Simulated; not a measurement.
# SbNiMn, r2SCAN: a self-consistent calculation at fixed positions

Program: an electronic-structure code (development build), plane waves with its own PAW datasets. The cell is a known structure type with other elements put in, at an estimated volume. It was generated, and needn't be a real material.

## Input

Lengths are in Å, energies in eV and positions fractional. Keys for the starting density, mixing and convergence are left out.

```yaml
crystal:
  lattice:
    - [0.0, 2.987402, 2.987402]
    - [2.987402, 0.0, 2.987402]
    - [2.987402, 2.987402, 0.0]
  atoms:
    - { symbol: Sb, position: [0.0, 0.0, 0.0] }
    - { symbol: Ni, position: [0.25, 0.25, 0.25] }
    - { symbol: Mn, position: [0.5, 0.5, 0.5] }
kpoints:
  mp_grid: { grid: [5, 5, 5], shift: [0.0, 0.0, 0.0] }
magnetization:
  spin_polarized: false
scf:
  occupations: { method: fermi_dirac }
  lower_state_search: "off"
hamiltonian:
  pseudopotentials: { kind: paw }
  xc: r2scan
basis:
  ecutwfc: 500
```

## Result

- Free energy: -16246.6240 eV per cell, -5415.5413 eV per atom (its zero depends on the PAW datasets)
- Energy extrapolated to zero smearing: -16246.4915 eV per cell
- Valence electrons: 48
- k-points at the start of the run: 10
- Spin: not polarised

Electrons near each atom are the smooth valence density's integral over a sphere (radii in Å: Sb 1.40, Ni 1.38, Mn 1.40). The spheres may overlap, only waves up to 11 Å⁻¹ are summed, and the values aren't ionic charges.

| Atom | Electrons |
|---|---|
| Sb 1 | 13.22 |
| Ni 2 | 17.94 |
| Mn 3 | 14.29 |

Long-wave Fourier components of the smooth valence density, as its integral over the cell times exp(-iG·r), in electrons:

| h k l | d, Å | Re | Im |
|---|---|---|---|
| 0 1 0 | 3.450 | -1.39 | -14.5 |
| 1 0 0 | 3.450 | -1.39 | -14.5 |
| 1 1 1 | 3.450 | -1.39 | 14.5 |
| 0 0 1 | 3.450 | -1.39 | -14.5 |
| 0 1 1 | 2.987 | 5.56 | 0.00 |
| 1 0 1 | 2.987 | 5.56 | 0.00 |
| 1 1 0 | 2.987 | 5.56 | 0.00 |
| 1 2 1 | 2.112 | 25.1 | 0.00 |
| 2 1 1 | 2.112 | 25.1 | 0.00 |
| 0 1 -1 | 2.112 | 25.1 | 0.00 |
| 1 0 -1 | 2.112 | 25.1 | 0.00 |
| 1 1 2 | 2.112 | 25.1 | 0.00 |
| 1 -1 0 | 2.112 | 25.1 | 0.00 |
| 0 2 1 | 1.802 | -1.59 | 9.46 |

This state isn't known to be the ground state.
